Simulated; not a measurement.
# Zn8Ca4, r2SCAN: a self-consistent calculation at fixed positions

Program: an electronic-structure code (development build), plane waves with its own PAW datasets. The cell is disordered. It was generated, and needn't be a real material.

## Input

Lengths are in Å, energies in eV and positions fractional. Keys for the starting density, mixing and convergence are left out.

```yaml
crystal:
  lattice:
    - [6.905196, -1.310673, -1.070323]
    - [2.043312, 7.431767, 0.081386]
    - [0.578836, -0.57557, 6.750702]
  atoms:
    - { symbol: Zn, position: [0.846006, 0.812416, 0.29421] }
    - { symbol: Zn, position: [0.176077, 0.792353, 0.076529] }
    - { symbol: Zn, position: [0.265812, 0.096492, 0.303733] }
    - { symbol: Zn, position: [0.974667, 0.818, 0.696018] }
    - { symbol: Zn, position: [0.782419, 0.365344, 0.556908] }
    - { symbol: Zn, position: [0.623293, 0.102961, 0.13369] }
    - { symbol: Zn, position: [0.62242, 0.037118, 0.537776] }
    - { symbol: Zn, position: [0.977711, 0.089004, 0.988946] }
    - { symbol: Ca, position: [0.545419, 0.768859, 0.848258] }
    - { symbol: Ca, position: [0.288938, 0.259398, 0.748205] }
    - { symbol: Ca, position: [0.422709, 0.471677, 0.224139] }
    - { symbol: Ca, position: [0.913792, 0.481417, 0.00848] }
kpoints:
  mp_grid: { grid: [3, 3, 3], shift: [0.0, 0.0, 0.0] }
magnetization:
  spin_polarized: false
scf:
  occupations: { method: cold, width: 0.0366 }
  lower_state_search: "off"
hamiltonian:
  pseudopotentials: { kind: paw }
  xc: r2scan
basis:
  ecutwfc: 500
```

## Result

- Free energy: -33888.9684 eV per cell, -2824.0807 eV per atom (its zero depends on the PAW datasets)
- Energy extrapolated to zero smearing: -33888.9679 eV per cell
- Valence electrons: 136
- k-points at the start of the run: 14
- Spin: not polarised

Electrons near each atom are the smooth valence density's integral over a sphere (radii in Å: Zn 1.40, Ca 1.40). The spheres may overlap, only waves up to 11 Å⁻¹ are summed, and the values aren't ionic charges.

| Atom | Electrons |
|---|---|
| Zn 1 | 10.96 |
| Zn 2 | 11.09 |
| Zn 3 | 10.94 |
| Zn 4 | 10.92 |
| Zn 5 | 10.87 |
| Zn 6 | 11.02 |
| Zn 7 | 11.00 |
| Zn 8 | 11.06 |
| Ca 9 | 8.32 |
| Ca 10 | 8.28 |
| Ca 11 | 8.31 |
| Ca 12 | 8.34 |

Long-wave Fourier components of the smooth valence density, as its integral over the cell times exp(-iG·r), in electrons:

| h k l | d, Å | Re | Im |
|---|---|---|---|
| 0 1 0 | 7.677 | 26.3 | -1.34 |
| 1 0 0 | 7.080 | 7.97 | 12.4 |
| 0 0 1 | 6.784 | 11.6 | -10.2 |
| 1 1 0 | 5.413 | -1.39 | 14.8 |
| 0 1 -1 | 5.200 | 1.13 | 15.1 |
| 1 0 -1 | 5.019 | 16.2 | -19.9 |
| 1 -1 0 | 5.018 | 1.87 | -13.5 |
| 0 1 1 | 4.974 | -1.82 | 1.79 |
| 1 0 1 | 4.786 | 6.00 | -6.73 |
| 1 1 -1 | 4.379 | 4.56 | -4.42 |
| 1 1 1 | 4.098 | 21.0 | -8.70 |
| 1 -1 -1 | 4.043 | 6.69 | 9.58 |
| 1 -1 1 | 4.026 | -6.61 | 7.74 |
| 0 2 0 | 3.838 | -4.34 | 3.24 |

This state isn't known to be the ground state.
